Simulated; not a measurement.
# Ru3LuB2, PBE: a self-consistent calculation at fixed positions

Program: an electronic-structure code (development build), plane waves with its own PAW datasets. The cell matches entry 4331427 of the Crystallography Open Database, at 1.010 times its volume per atom.

## Input

Lengths are in Å, energies in eV and positions fractional. Keys for the starting density, mixing and convergence are left out.

```yaml
crystal:
  lattice:
    - [2.728236, 4.725441, 0.0]
    - [-2.728236, 4.725441, 0.0]
    - [0.0, 0.0, 3.025688]
  atoms:
    - { symbol: Ru, position: [0.5, 0.5, 0.5] }
    - { symbol: Ru, position: [0.5, 0.0, 0.5] }
    - { symbol: Ru, position: [0.0, 0.5, 0.5] }
    - { symbol: Lu, position: [0.0, 0.0, 0.0] }
    - { symbol: B, position: [0.3333, 0.3334, 0.0] }
    - { symbol: B, position: [0.6666, 0.6667, 0.0] }
kpoints:
  mp_grid: { grid: [4, 4, 6], shift: [0.0, 0.0, 0.5] }
magnetization:
  spin_polarized: false
scf:
  occupations: { method: fermi_dirac }
  lower_state_search: "off"
hamiltonian:
  pseudopotentials: { kind: paw }
  xc: pbe
basis:
  ecutwfc: 420
```

## Result

- Free energy: -32683.0709 eV per cell, -5447.1785 eV per atom (its zero depends on the PAW datasets)
- Energy extrapolated to zero smearing: -32682.9989 eV per cell
- Valence electrons: 79
- k-points at the start of the run: 21
- Spin: not polarised

Electrons near each atom are the smooth valence density's integral over a sphere (radii in Å: Ru 1.40, Lu 1.40, B 1.15). The spheres may overlap, only waves up to 11 Å⁻¹ are summed, and the values aren't ionic charges.

| Atom | Electrons |
|---|---|
| Ru 1 | 15.54 |
| Ru 2 | 15.54 |
| Ru 3 | 15.54 |
| Lu 4 | 22.94 |
| B 5 | 3.18 |
| B 6 | 3.18 |

Long-wave Fourier components of the smooth valence density, as its integral over the cell times exp(-iG·r), in electrons:

| h k l | d, Å | Re | Im |
|---|---|---|---|
| 0 1 0 | 4.725 | 5.91 | 0.00 |
| 1 0 0 | 4.725 | 5.91 | 0.00 |
| 1 1 0 | 4.725 | 5.91 | 0.00 |
| 0 0 1 | 3.026 | -9.10 | 0.00 |
| 1 -1 0 | 2.728 | 9.58 | 0.00 |
| 1 2 0 | 2.728 | 9.58 | 0.00 |
| 2 1 0 | 2.728 | 9.58 | 0.00 |
| 0 1 1 | 2.548 | 22.5 | 0.00 |
| 0 1 -1 | 2.548 | 22.5 | 0.00 |
| 1 0 1 | 2.548 | 22.5 | 0.00 |
| 1 0 -1 | 2.548 | 22.5 | 0.00 |
| 1 1 1 | 2.548 | 22.5 | 0.00 |
| 1 1 -1 | 2.548 | 22.5 | 0.00 |
| 0 2 0 | 2.363 | 35.8 | 0.00 |

This state isn't known to be the ground state.
